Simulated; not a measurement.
# LiCuO2, PBEsol: a self-consistent calculation at fixed positions

Program: an electronic-structure code (development build), plane waves with its own PAW datasets. The cell is a crystal's, with a point defect. It was generated, and needn't be a real material.

## Input

Lengths are in Å, energies in eV and positions fractional. Keys for the starting density, mixing and convergence are left out.

```yaml
crystal:
  lattice:
    - [0.055858, 2.863551, 0.02401]
    - [3.602198, 0.07137, 0.002523]
    - [1.825791, 1.428101, -4.785221]
  atoms:
    - { symbol: Li, position: [0.297921, 0.784701, 0.442563] }
    - { symbol: Cu, position: [0.991852, 0.496111, 0.996385] }
    - { symbol: O, position: [0.359949, 0.363148, 0.2791] }
    - { symbol: O, position: [0.635046, 0.639103, 0.709969] }
kpoints:
  mp_grid: { grid: [6, 5, 4], shift: [0.0, 0.5, 0.5] }
magnetization:
  spin_polarized: false
scf:
  occupations: { method: fermi_dirac }
  lower_state_search: "off"
hamiltonian:
  pseudopotentials: { kind: paw }
  xc: pbesol
basis:
  ecutwfc: 420
```

## Result

- Free energy: -7911.9460 eV per cell, -1977.9865 eV per atom (its zero depends on the PAW datasets)
- Energy extrapolated to zero smearing: -7911.9260 eV per cell
- Valence electrons: 34
- k-points at the start of the run: 60
- Spin: not polarised

Electrons near each atom are the smooth valence density's integral over a sphere (radii in Å: Li 1.40, Cu 1.40, O 0.95). The spheres may overlap, only waves up to 11 Å⁻¹ are summed, and the values aren't ionic charges.

| Atom | Electrons |
|---|---|
| Li 1 | 3.78 |
| Cu 2 | 18.84 |
| O 3 | 5.51 |
| O 4 | 5.52 |

Long-wave Fourier components of the smooth valence density, as its integral over the cell times exp(-iG·r), in electrons:

| h k l | d, Å | Re | Im |
|---|---|---|---|
| 0 0 1 | 4.798 | 12.2 | -0.46 |
| 0 1 0 | 3.372 | -20.8 | 1.57 |
| 0 1 1 | 3.370 | -20.5 | -2.78 |
| 1 0 0 | 2.755 | 7.81 | -1.08 |
| 1 0 1 | 2.730 | 8.60 | 2.53 |
| 0 0 2 | 2.399 | 7.39 | 1.18 |
| 0 1 -1 | 2.392 | -7.27 | -1.70 |
| 0 1 2 | 2.390 | -6.96 | 0.99 |
| 1 1 1 | 2.284 | -7.08 | -0.66 |
| 1 -1 0 | 2.199 | -7.11 | -0.04 |
| 1 0 -1 | 2.151 | 18.8 | 1.47 |
| 1 0 2 | 2.115 | 18.3 | 0.23 |
| 1 1 0 | 2.074 | -11.3 | -1.66 |
| 1 1 2 | 2.051 | -11.6 | -1.23 |

This state isn't known to be the ground state.
